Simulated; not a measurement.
# I2, PBE: a self-consistent calculation at fixed positions

Program: an electronic-structure code (development build), plane waves with its own PAW datasets. The system is an isolated atom, molecule or cluster in a periodic box.

## Input

Lengths are in Å, energies in eV and positions fractional. Keys for the starting density, mixing and convergence are left out.

```yaml
crystal:
  lattice:
    - [8.024451, 0.0, 0.0]
    - [0.0, 8.840545, 0.0]
    - [0.0, 0.0, 8.739862]
  atoms:
    - { symbol: I, position: [0.784055, 0.220893, 0.868303] }
    - { symbol: I, position: [0.869698, 0.095057, 0.526026] }
kpoints:
  mp_grid: { grid: [1, 1, 1], shift: [0.0, 0.0, 0.0] }
magnetization:
  spin_polarized: false
scf:
  occupations: { method: fermi_dirac }
  lower_state_search: "off"
hamiltonian:
  pseudopotentials: { kind: paw }
  xc: pbe
basis:
  ecutwfc: 420
```

## Result

- Free energy: -15024.6100 eV per cell, -7512.3050 eV per atom (its zero depends on the PAW datasets)
- Energy extrapolated to zero smearing: -15024.5590 eV per cell
- Valence electrons: 34
- k-points at the start of the run: 1
- Spin: not polarised

Electrons near each atom are the smooth valence density's integral over a sphere (radii in Å: I 1.40). The spheres may overlap, only waves up to 11 Å⁻¹ are summed, and the values aren't ionic charges.

| Atom | Electrons |
|---|---|
| I 1 | 14.88 |
| I 2 | 14.88 |

Long-wave Fourier components of the smooth valence density, as its integral over the cell times exp(-iG·r), in electrons:

| h k l | d, Å | Re | Im |
|---|---|---|---|
| 0 1 0 | 8.841 | 15.9 | -24.4 |
| 0 0 1 | 8.740 | -4.93 | 14.3 |
| 1 0 0 | 8.024 | 13.9 | 26.5 |
| 0 1 1 | 6.215 | 1.88 | 2.42 |
| 0 1 -1 | 6.215 | -22.2 | -5.58 |
| 1 1 0 | 5.942 | 28.6 | 2.73 |
| 1 -1 0 | 5.942 | -11.2 | 20.0 |
| 1 0 1 | 5.911 | -19.9 | 3.03 |
| 1 0 -1 | 5.911 | 4.55 | -4.83 |
| 1 1 1 | 4.914 | -4.10 | 9.02 |
| 1 1 -1 | 4.914 | -3.72 | -15.4 |
| 1 -1 1 | 4.914 | -16.5 | -18.5 |
| 1 -1 -1 | 4.914 | -4.44 | -0.80 |
| 0 2 0 | 4.420 | -7.33 | -16.7 |

This state isn't known to be the ground state.
